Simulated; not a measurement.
# CoAsCu2Ge4, PBE: a self-consistent calculation at fixed positions

Program: an electronic-structure code (development build), plane waves with its own PAW datasets. The cell is a known structure type with other elements put in, at an estimated volume. It was generated, and needn't be a real material.

## Input

Lengths are in Å, energies in eV and positions fractional. Keys for the starting density, mixing and convergence are left out.

```yaml
crystal:
  lattice:
    - [0.0, 5.101339, 0.0]
    - [5.101339, 0.0, 0.0]
    - [2.55067, 2.55067, -4.998235]
  atoms:
    - { symbol: Co, position: [0.0, 0.0, 0.0] }
    - { symbol: As, position: [0.5, 0.5, 0.0] }
    - { symbol: Cu, position: [0.75, 0.25, 0.5] }
    - { symbol: Cu, position: [0.25, 0.75, 0.5] }
    - { symbol: Ge, position: [0.3931, 0.3931, 0.7534] }
    - { symbol: Ge, position: [0.6069, 0.1465, 0.2466] }
    - { symbol: Ge, position: [0.8535, 0.8535, 0.7534] }
    - { symbol: Ge, position: [0.1465, 0.6069, 0.2466] }
kpoints:
  mp_grid: { grid: [4, 4, 4], shift: [0.0, 0.0, 0.0] }
magnetization:
  spin_polarized: false
scf:
  occupations: { method: fermi_dirac, width: 0.0148 }
  lower_state_search: "off"
hamiltonian:
  pseudopotentials: { kind: paw }
  xc: pbe
basis:
  ecutwfc: 420
```

## Result

- Free energy: -40403.8530 eV per cell, -5050.4816 eV per atom (its zero depends on the PAW datasets)
- Energy extrapolated to zero smearing: -40403.8494 eV per cell
- Valence electrons: 126
- k-points at the start of the run: 13
- Spin: not polarised

Electrons near each atom are the smooth valence density's integral over a sphere (radii in Å: Co 1.39, As 1.40, Cu 1.40, Ge 1.40). The spheres may overlap, only waves up to 11 Å⁻¹ are summed, and the values aren't ionic charges.

| Atom | Electrons |
|---|---|
| Co 1 | 16.78 |
| As 2 | 15.55 |
| Cu 3 | 19.14 |
| Cu 4 | 19.14 |
| Ge 5 | 13.66 |
| Ge 6 | 13.66 |
| Ge 7 | 13.66 |
| Ge 8 | 13.66 |

Long-wave Fourier components of the smooth valence density, as its integral over the cell times exp(-iG·r), in electrons:

| h k l | d, Å | Re | Im |
|---|---|---|---|
| 0 0 1 | 4.998 | -5.30 | 0.00 |
| 0 1 0 | 4.544 | -1.63 | 0.00 |
| 0 1 1 | 4.544 | -1.63 | 0.00 |
| 1 0 0 | 4.544 | -1.63 | 0.00 |
| 1 0 1 | 4.544 | -1.63 | 0.00 |
| 1 1 1 | 3.607 | -5.76 | 0.00 |
| 1 -1 0 | 3.607 | -5.76 | 0.00 |
| 1 1 0 | 2.925 | 51.1 | 37.5 |
| 1 1 2 | 2.925 | 51.1 | -37.5 |
| 1 -1 1 | 2.925 | 51.1 | 37.5 |
| 1 -1 -1 | 2.925 | 51.1 | -37.5 |
| 0 1 2 | 2.790 | 5.62 | 0.00 |
| 0 1 -1 | 2.790 | 5.62 | 0.00 |
| 1 0 2 | 2.790 | 5.62 | 0.00 |

This state isn't known to be the ground state.
